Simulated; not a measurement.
# S8Cs4Pd6, r2SCAN: a self-consistent calculation at fixed positions

Program: an electronic-structure code (development build), plane waves with its own PAW datasets. The cell is strained, with displaced atoms. It was generated, and needn't be a real material.

## Input

Lengths are in Å, energies in eV and positions fractional. Keys for the starting density, mixing and convergence are left out.

```yaml
crystal:
  lattice:
    - [6.301119, 7.162808, 5.381497]
    - [3.208889, -7.181887, -0.043009]
    - [3.21714, -0.029441, -5.419089]
  atoms:
    - { symbol: S, position: [0.284504, 0.485648, 0.953592] }
    - { symbol: S, position: [0.784424, 0.997724, 0.444428] }
    - { symbol: S, position: [0.111678, 0.329046, 0.449337] }
    - { symbol: S, position: [0.614209, 0.833778, 0.945373] }
    - { symbol: S, position: [0.218455, 0.014639, 0.566158] }
    - { symbol: S, position: [0.717526, 0.509787, 0.029693] }
    - { symbol: S, position: [0.394832, 0.181619, 0.049264] }
    - { symbol: S, position: [0.883708, 0.668554, 0.544112] }
    - { symbol: Cs, position: [0.07918, 0.762878, 0.072931] }
    - { symbol: Cs, position: [0.584916, 0.261603, 0.5928] }
    - { symbol: Cs, position: [0.410531, 0.749947, 0.420707] }
    - { symbol: Cs, position: [0.92097, 0.249133, 0.906334] }
    - { symbol: Pd, position: [0.255926, 0.250651, 0.253668] }
    - { symbol: Pd, position: [0.75167, 0.753607, 0.741862] }
    - { symbol: Pd, position: [0.999644, 0.007334, 0.49374] }
    - { symbol: Pd, position: [0.497606, 0.491419, 0.009387] }
    - { symbol: Pd, position: [0.256026, 0.261701, 0.744783] }
    - { symbol: Pd, position: [0.752371, 0.746853, 0.24843] }
kpoints:
  mp_grid: { grid: [2, 3, 3], shift: [0.0, 0.0, 0.0] }
magnetization:
  spin_polarized: false
scf:
  occupations: { method: fermi_dirac }
  lower_state_search: "off"
hamiltonian:
  pseudopotentials: { kind: paw }
  xc: r2scan
basis:
  ecutwfc: 500
```

## Result

- Free energy: -71920.4949 eV per cell, -3995.5830 eV per atom (its zero depends on the PAW datasets)
- Energy extrapolated to zero smearing: -71920.4940 eV per cell
- Valence electrons: 192
- k-points at the start of the run: 10
- Spin: not polarised

Electrons near each atom are the smooth valence density's integral over a sphere (radii in Å: S 1.32, Cs 1.40, Pd 1.40). The spheres may overlap, only waves up to 11 Å⁻¹ are summed, and the values aren't ionic charges.

| Atom | Electrons |
|---|---|
| S 1 | 5.52 |
| S 2 | 5.44 |
| S 3 | 5.40 |
| S 4 | 5.33 |
| S 5 | 5.46 |
| S 6 | 5.45 |
| S 7 | 5.46 |
| S 8 | 5.41 |
| Cs 9 | 6.68 |
| Cs 10 | 6.68 |
| Cs 11 | 6.68 |
| Cs 12 | 6.68 |
| Pd 13 | 17.49 |
| Pd 14 | 17.52 |
| Pd 15 | 17.48 |
| Pd 16 | 17.56 |
| Pd 17 | 17.50 |
| Pd 18 | 17.40 |

Long-wave Fourier components of the smooth valence density, as the integral over the cell of the density times exp(-iG·r), in electrons:

| h k l | d, Å | Re | Im |
|---|---|---|---|
| 1 0 0 | 10.180 | -0.68 | -0.01 |
| 0 1 0 | 7.199 | -1.36 | -2.45 |
| 1 -1 0 | 7.170 | 96.1 | -0.68 |
| 0 0 1 | 6.141 | -1.14 | 0.41 |
| 1 0 -1 | 5.399 | -26.1 | 0.02 |
| 1 -1 -1 | 5.283 | 0.06 | -0.44 |
| 0 1 1 | 5.163 | -31.7 | -0.30 |
| 1 0 1 | 5.129 | -34.0 | 0.19 |
| 1 1 0 | 5.101 | -32.3 | 3.16 |
| 2 0 0 | 5.090 | -32.4 | 3.93 |
| 2 -1 0 | 5.069 | 0.30 | 1.26 |
| 2 -1 -1 | 4.326 | -41.6 | -1.14 |
| 0 1 -1 | 4.300 | -41.7 | 0.53 |
| 1 -1 1 | 4.222 | -1.53 | -3.40 |

This state isn't known to be the ground state.
